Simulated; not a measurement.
# Nb5Eu2O9, PBE: a self-consistent calculation at fixed positions

Program: an electronic-structure code (development build), plane waves with its own PAW datasets. The cell is disordered. It was generated, and needn't be a real material.

## Input

Lengths are in Å, energies in eV and positions fractional. Keys for the starting density, mixing and convergence are left out.

```yaml
crystal:
  lattice:
    - [4.953684, -0.633537, -0.95808]
    - [-0.126056, 6.270842, 0.300443]
    - [-0.699734, -0.77078, 7.284523]
  atoms:
    - { symbol: Nb, position: [0.911792, 0.89983, 0.128312] }
    - { symbol: Nb, position: [0.389521, 0.820484, 0.844005] }
    - { symbol: Nb, position: [0.850602, 0.174273, 0.558079] }
    - { symbol: Nb, position: [0.292298, 0.272556, 0.130751] }
    - { symbol: Nb, position: [0.815162, 0.445667, 0.108249] }
    - { symbol: Eu, position: [0.234796, 0.579348, 0.448305] }
    - { symbol: Eu, position: [0.438285, 0.282516, 0.756058] }
    - { symbol: O, position: [0.000245, 0.475197, 0.858948] }
    - { symbol: O, position: [0.793497, 0.861855, 0.748545] }
    - { symbol: O, position: [0.75388, 0.648904, 0.865774] }
    - { symbol: O, position: [0.97124, 0.761951, 0.61909] }
    - { symbol: O, position: [0.588832, 0.628853, 0.274852] }
    - { symbol: O, position: [0.284285, 0.963247, 0.392064] }
    - { symbol: O, position: [0.541999, 0.902069, 0.566836] }
    - { symbol: O, position: [0.475831, 0.984805, 0.239093] }
    - { symbol: O, position: [0.673194, 0.408979, 0.371589] }
kpoints:
  mp_grid: { grid: [4, 3, 3], shift: [0.5, 0.0, 0.0] }
magnetization:
  spin_polarized: false
scf:
  occupations: { method: fermi_dirac }
  lower_state_search: "off"
hamiltonian:
  pseudopotentials: { kind: paw }
  xc: pbe
basis:
  ecutwfc: 420
```

## Result

- Free energy: -45365.6290 eV per cell, -2835.3518 eV per atom (its zero depends on the PAW datasets)
- Energy extrapolated to zero smearing: -45364.8599 eV per cell
- Valence electrons: 153
- k-points at the start of the run: 18
- Spin: not polarised

Electrons near each atom are the smooth valence density's integral over a sphere (radii in Å: Nb 1.40, Eu 1.40, O 0.95). The spheres may overlap, only waves up to 11 Å⁻¹ are summed, and the values aren't ionic charges.

| Atom | Electrons |
|---|---|
| Nb 1 | 11.19 |
| Nb 2 | 11.18 |
| Nb 3 | 11.17 |
| Nb 4 | 11.35 |
| Nb 5 | 11.59 |
| Eu 6 | 15.01 |
| Eu 7 | 15.06 |
| O 8 | 5.48 |
| O 9 | 5.59 |
| O 10 | 5.66 |
| O 11 | 5.54 |
| O 12 | 5.52 |
| O 13 | 5.55 |
| O 14 | 5.64 |
| O 15 | 5.48 |
| O 16 | 5.64 |

Long-wave Fourier components of the smooth valence density, as its integral over the cell times exp(-iG·r), in electrons:

| h k l | d, Å | Re | Im |
|---|---|---|---|
| 0 0 1 | 7.057 | -4.27 | 1.54 |
| 0 1 0 | 6.174 | -6.89 | 4.21 |
| 0 1 -1 | 4.898 | -0.56 | -7.32 |
| 1 0 0 | 4.827 | -9.26 | 2.35 |
| 1 0 -1 | 4.629 | 5.31 | 11.2 |
| 0 1 1 | 4.431 | -5.91 | 1.57 |
| 1 -1 0 | 4.172 | -1.62 | -6.48 |
| 1 -1 -1 | 3.897 | 17.1 | -12.7 |
| 1 0 1 | 3.550 | 0.20 | 4.55 |
| 1 1 -1 | 3.536 | -5.65 | -3.46 |
| 0 0 2 | 3.529 | -9.66 | -2.91 |
| 1 1 0 | 3.517 | -8.67 | 5.18 |
| 1 -1 1 | 3.347 | 11.9 | -15.7 |
| 1 0 -2 | 3.323 | 4.51 | 13.3 |

This state isn't known to be the ground state.
